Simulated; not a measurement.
# NdBi2S4Br, r2SCAN: a self-consistent calculation at fixed positions

Program: an electronic-structure code (development build), plane waves with its own PAW datasets. The cell is a known structure type with other elements put in, then strained and with its atoms displaced. It was generated, and needn't be a real material.

## Input

Lengths are in Å, energies in eV and positions fractional. Keys for the starting density, mixing and convergence are left out.

```yaml
crystal:
  lattice:
    - [4.201512, 0.055779, -0.017798]
    - [0.055779, 4.207559, 0.001726]
    - [-0.040934, 0.003971, 9.749765]
  atoms:
    - { symbol: Nd, position: [0.960241, 0.044238, 0.004016] }
    - { symbol: Bi, position: [0.54577, 0.392819, 0.729013] }
    - { symbol: Bi, position: [0.456101, 0.518403, 0.265386] }
    - { symbol: S, position: [0.453544, 0.940637, 0.829785] }
    - { symbol: S, position: [0.059715, 0.470098, 0.833739] }
    - { symbol: S, position: [0.435013, 4.2e-05, 0.181162] }
    - { symbol: S, position: [0.977185, 0.510474, 0.177261] }
    - { symbol: Br, position: [0.954603, 0.022172, 0.49984] }
kpoints:
  mp_grid: { grid: [4, 4, 2], shift: [0.0, 0.0, 0.5] }
magnetization:
  spin_polarized: false
scf:
  occupations: { method: methfessel_paxton, width: 0.042 }
  lower_state_search: standard
hamiltonian:
  pseudopotentials: { kind: paw }
  xc: r2scan
basis:
  ecutwfc: 500
```

## Result

- Free energy: -38578.8797 eV per cell, -4822.3600 eV per atom (its zero depends on the PAW datasets)
- Energy extrapolated to zero smearing: -38578.8789 eV per cell
- Valence electrons: 75
- k-points at the start of the run: 16
- Spin: not polarised

Electrons near each atom are the smooth valence density's integral over a sphere (radii in Å: Nd 1.40, Bi 1.40, S 1.32, Br 1.40). The spheres may overlap, only waves up to 11 Å⁻¹ are summed, and the values aren't ionic charges.

| Atom | Electrons |
|---|---|
| Nd 1 | 11.81 |
| Bi 2 | 13.27 |
| Bi 3 | 13.47 |
| S 4 | 5.88 |
| S 5 | 5.87 |
| S 6 | 5.99 |
| S 7 | 5.99 |
| Br 8 | 6.06 |

Long-wave Fourier components of the smooth valence density, as its integral over the cell times exp(-iG·r), in electrons:

| h k l | d, Å | Re | Im |
|---|---|---|---|
| 0 0 1 | 9.749 | 13.3 | -0.74 |
| 0 0 2 | 4.875 | -16.9 | -0.57 |
| 0 1 0 | 4.206 | -5.20 | -7.47 |
| 1 0 0 | 4.200 | -6.42 | 0.07 |
| 1 0 -1 | 3.869 | 10.9 | -0.28 |
| 0 1 1 | 3.864 | 12.6 | 1.01 |
| 0 1 -1 | 3.861 | -0.84 | -2.37 |
| 1 0 1 | 3.846 | 2.61 | -1.26 |
| 0 0 3 | 3.250 | -2.46 | 1.01 |
| 1 0 -2 | 3.195 | 23.5 | 4.13 |
| 0 1 2 | 3.186 | 22.4 | 0.93 |
| 0 1 -2 | 3.183 | 26.0 | 1.62 |
| 1 0 2 | 3.169 | 27.7 | 3.94 |
| 1 1 0 | 3.013 | 14.4 | 1.93 |

This state isn't known to be the ground state.
